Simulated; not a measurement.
# Ba2Y2AgTe6, PBEsol: a self-consistent calculation at fixed positions

Program: an electronic-structure code (development build), plane waves with its own PAW datasets. The cell is a crystal's, with a point defect. It was generated, and needn't be a real material.

## Input

Lengths are in Å, energies in eV and positions fractional. Keys for the starting density, mixing and convergence are left out.

```yaml
crystal:
  lattice:
    - [4.679788, 0.17025, 0.164604]
    - [2.057443, -7.627913, 0.064369]
    - [-0.416759, -0.027369, -11.4257]
  atoms:
    - { symbol: Ba, position: [0.717044, 0.506106, 0.734568] }
    - { symbol: Ba, position: [0.318203, 0.458377, 0.228068] }
    - { symbol: "Y", position: [0.038569, 0.001388, 0.009443] }
    - { symbol: "Y", position: [0.042393, 0.990609, 0.499456] }
    - { symbol: Ag, position: [0.383692, 0.123762, 0.739819] }
    - { symbol: Te, position: [0.320142, 0.257902, 0.933794] }
    - { symbol: Te, position: [0.638131, 0.739131, 0.433866] }
    - { symbol: Te, position: [0.677111, 0.756385, 0.066907] }
    - { symbol: Te, position: [0.336686, 0.248757, 0.546511] }
    - { symbol: Te, position: [0.141629, 0.827682, 0.741657] }
    - { symbol: Te, position: [0.988975, 0.2021, 0.249679] }
kpoints:
  mp_grid: { grid: [4, 3, 2], shift: [0.5, 0.5, 0.5] }
magnetization:
  spin_polarized: false
scf:
  occupations: { method: cold, width: 0.2084 }
  lower_state_search: "off"
hamiltonian:
  pseudopotentials: { kind: paw }
  xc: pbesol
basis:
  ecutwfc: 420
```

## Result

- Free energy: -68257.7430 eV per cell, -6205.2494 eV per atom (its zero depends on the PAW datasets)
- Energy extrapolated to zero smearing: -68257.7539 eV per cell
- Valence electrons: 157
- k-points at the start of the run: 12
- Spin: not polarised

Electrons near each atom are the smooth valence density's integral over a sphere (radii in Å: Ba 1.40, Y 1.40, Ag 1.40, Te 1.40). The spheres may overlap, only waves up to 11 Å⁻¹ are summed, and the values aren't ionic charges.

| Atom | Electrons |
|---|---|
| Ba 1 | 7.32 |
| Ba 2 | 7.41 |
| Y 3 | 8.76 |
| Y 4 | 8.81 |
| Ag 5 | 18.34 |
| Te 6 | 14.29 |
| Te 7 | 14.09 |
| Te 8 | 14.12 |
| Te 9 | 14.33 |
| Te 10 | 14.17 |
| Te 11 | 14.26 |

Long-wave Fourier components of the smooth valence density, as its integral over the cell times exp(-iG·r), in electrons:

| h k l | d, Å | Re | Im |
|---|---|---|---|
| 0 0 1 | 11.404 | -2.30 | 15.8 |
| 0 1 0 | 7.698 | 25.7 | -14.8 |
| 0 1 1 | 6.383 | 4.29 | 13.4 |
| 0 1 -1 | 6.378 | -5.80 | -13.9 |
| 0 0 2 | 5.702 | -1.79 | -5.41 |
| 0 1 2 | 4.584 | 6.65 | 9.82 |
| 0 1 -2 | 4.580 | 3.21 | 13.3 |
| 1 0 0 | 4.554 | -6.01 | -23.9 |
| 1 1 0 | 4.374 | -24.3 | -13.2 |
| 1 0 -1 | 4.335 | -21.9 | 15.2 |
| 1 1 -1 | 4.178 | 11.4 | 10.7 |
| 1 0 1 | 4.131 | 28.9 | -12.0 |
| 1 1 1 | 3.996 | -14.6 | -4.16 |
| 0 2 0 | 3.849 | -38.5 | -8.53 |

This state isn't known to be the ground state.
